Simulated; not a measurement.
# TlS2Co2Pt, PBE +U with spin-orbit coupling: a self-consistent calculation at fixed positions

Program: an electronic-structure code (development build), plane waves with its own PAW datasets. The cell is a crystal's, with a point defect. It was generated, and needn't be a real material.

## Input

Lengths are in Å, energies in eV and positions fractional. Keys for the starting density, mixing and convergence are left out.

```yaml
crystal:
  lattice:
    - [-0.013458, 3.958246, 0.047502]
    - [3.901705, -0.013458, 0.011422]
    - [1.924089, 1.889078, -6.774368]
  atoms:
    - { symbol: Tl, position: [0.98773, 0.983961, 0.958035] }
    - { symbol: S, position: [0.364893, 0.380463, 0.269774] }
    - { symbol: S, position: [0.656041, 0.599001, 0.729333] }
    - { symbol: Co, position: [0.737742, 0.211451, 0.527106], spin: 3, spin_axis: [-0.77712, 0.41335, 0.47458] }
    - { symbol: Co, position: [0.24009, 0.78312, 0.495744], spin: 3, spin_axis: [-0.77712, 0.41335, 0.47458] }
    - { symbol: Pt, position: [0.528856, 0.300093, 0.009227] }
kpoints:
  mp_grid: { grid: [5, 5, 3], shift: [0.5, 0.5, 0.0] }
magnetization:
  noncollinear: true
  spin_orbit: true
scf:
  occupations: { method: gaussian, width: 0.1128 }
hamiltonian:
  pseudopotentials: { kind: paw_fr }
  xc: pbe
  hubbard:
    projectors: all-electron-ortho-atomic
    sites: [{ species: Co, l: d, u_eff: 2.59 }]
total_charge: -1
basis:
  ecutwfc: 420
```

## Result

- Free energy: -36074.0592 eV per cell, -6012.3432 eV per atom (its zero depends on the PAW datasets)
- Energy extrapolated to zero smearing: -36074.0567 eV per cell
- Valence electrons: 78
- k-points at the start of the run: 75
- Spin: spinor wavefunctions
- Total spin moment of the cell: about (-1.7, -1.1, 3.3) μB

Electrons near each atom are the smooth valence density's integral over a sphere (radii in Å: Tl 1.40, S 1.32, Co 1.39, Pt 1.40). The spheres may overlap, only waves up to 11 Å⁻¹ are summed, and the values aren't ionic charges. The spin moments are the program's own, under a smooth weight round each atom that overlaps its neighbours', so an atom can show some of a neighbour's spin and they needn't add up to the total.

| Atom | Electrons | Spin moment (x, y, z), μB |
|---|---|---|
| Tl 1 | 11.86 | 0.00, 0.00, 0.00 |
| S 2 | 6.14 | -0.02, -0.02, 0.04 |
| S 3 | 6.11 | -0.03, -0.02, 0.06 |
| Co 4 | 16.48 | -0.62, -0.54, 1.54 |
| Co 5 | 16.42 | -0.93, -0.48, 1.44 |
| Pt 6 | 18.36 | -0.01, -0.01, 0.03 |

Eigenvalues of the Hubbard occupation matrices (spin and orbital together):

- Co 4 3d: 0.09 0.13 0.90 0.93 0.95 0.96 0.97 0.98 0.98 0.98
- Co 5 3d: 0.09 0.12 0.91 0.92 0.94 0.96 0.97 0.97 0.98 0.99

Long-wave Fourier components of the smooth valence density, as its integral over the cell times exp(-iG·r), in electrons:

| h k l | d, Å | Re | Im |
|---|---|---|---|
| 0 0 1 | 6.802 | -5.80 | 4.25 |
| 1 0 0 | 3.825 | -8.91 | 3.29 |
| 1 0 1 | 3.775 | -12.2 | 6.23 |
| 0 1 0 | 3.756 | 5.17 | -11.7 |
| 0 1 1 | 3.744 | -4.05 | -8.97 |
| 0 0 2 | 3.401 | 38.6 | -1.28 |
| 1 0 -1 | 3.018 | 3.17 | 0.10 |
| 0 1 -1 | 2.966 | -0.12 | -12.0 |
| 0 1 2 | 2.949 | 6.40 | -5.54 |
| 1 0 2 | 2.946 | 4.08 | 6.37 |
| 1 -1 0 | 2.788 | -11.6 | -12.0 |
| 1 1 1 | 2.769 | -8.48 | 10.9 |
| 1 -1 -1 | 2.591 | 28.8 | -7.72 |
| 1 1 0 | 2.584 | 32.5 | 11.0 |

This state isn't known to be the ground state.
